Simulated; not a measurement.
# Ca2H2Cl2, r2SCAN: a self-consistent calculation at fixed positions

Program: an electronic-structure code (development build), plane waves with its own PAW datasets. The cell is strained, with displaced atoms. It was generated, and needn't be a real material.

## Input

Lengths are in Å, energies in eV and positions fractional. Keys for the starting density, mixing and convergence are left out.

```yaml
crystal:
  lattice:
    - [3.855295, -0.000611, 0.001786]
    - [-0.000611, 3.850235, 0.001554]
    - [0.003181, 0.002769, 6.865206]
  atoms:
    - { symbol: Ca, position: [0.975366, 0.556407, 0.15577] }
    - { symbol: Ca, position: [0.531503, 0.985188, 0.861487] }
    - { symbol: H, position: [0.995547, 0.985439, 0.025892] }
    - { symbol: H, position: [0.525125, 0.489148, 0.008411] }
    - { symbol: Cl, position: [0.007834, 0.526193, 0.682643] }
    - { symbol: Cl, position: [0.531651, 0.029053, 0.335203] }
kpoints:
  mp_grid: { grid: [5, 5, 3], shift: [0.0, 0.0, 0.5] }
magnetization:
  spin_polarized: false
scf:
  occupations: { method: cold, width: 0.0155 }
  lower_state_search: "off"
hamiltonian:
  pseudopotentials: { kind: paw }
  xc: r2scan
basis:
  ecutwfc: 500
```

## Result

- Free energy: -5851.8258 eV per cell, -975.3043 eV per atom (its zero depends on the PAW datasets)
- Energy extrapolated to zero smearing: -5851.8258 eV per cell
- Valence electrons: 36
- k-points at the start of the run: 38
- Spin: not polarised

Electrons near each atom are the smooth valence density's integral over a sphere (radii in Å: Ca 1.40, H 0.66, Cl 1.28). The spheres may overlap, only waves up to 11 Å⁻¹ are summed, and the values aren't ionic charges.

| Atom | Electrons |
|---|---|
| Ca 1 | 8.55 |
| Ca 2 | 8.46 |
| H 3 | 0.75 |
| H 4 | 0.74 |
| Cl 5 | 6.24 |
| Cl 6 | 6.25 |

Long-wave Fourier components of the smooth valence density, as its integral over the cell times exp(-iG·r), in electrons:

| h k l | d, Å | Re | Im |
|---|---|---|---|
| 0 0 1 | 6.865 | 6.60 | -0.47 |
| 1 0 0 | 3.855 | 0.16 | 3.25 |
| 0 1 0 | 3.850 | 0.37 | 2.91 |
| 0 0 2 | 3.433 | -6.37 | 0.53 |
| 1 0 1 | 3.363 | 0.67 | -1.29 |
| 1 0 -1 | 3.360 | -0.88 | 3.59 |
| 0 1 1 | 3.359 | 0.37 | 3.78 |
| 0 1 -1 | 3.357 | 0.25 | -0.41 |
| 1 -1 0 | 2.725 | -13.9 | -1.55 |
| 1 1 0 | 2.724 | -14.3 | 3.34 |
| 1 0 2 | 2.565 | -2.36 | -14.2 |
| 0 1 2 | 2.563 | 3.27 | 12.5 |
| 1 0 -2 | 2.562 | -0.75 | 13.2 |
| 0 1 -2 | 2.561 | -0.51 | -14.0 |

This state isn't known to be the ground state.
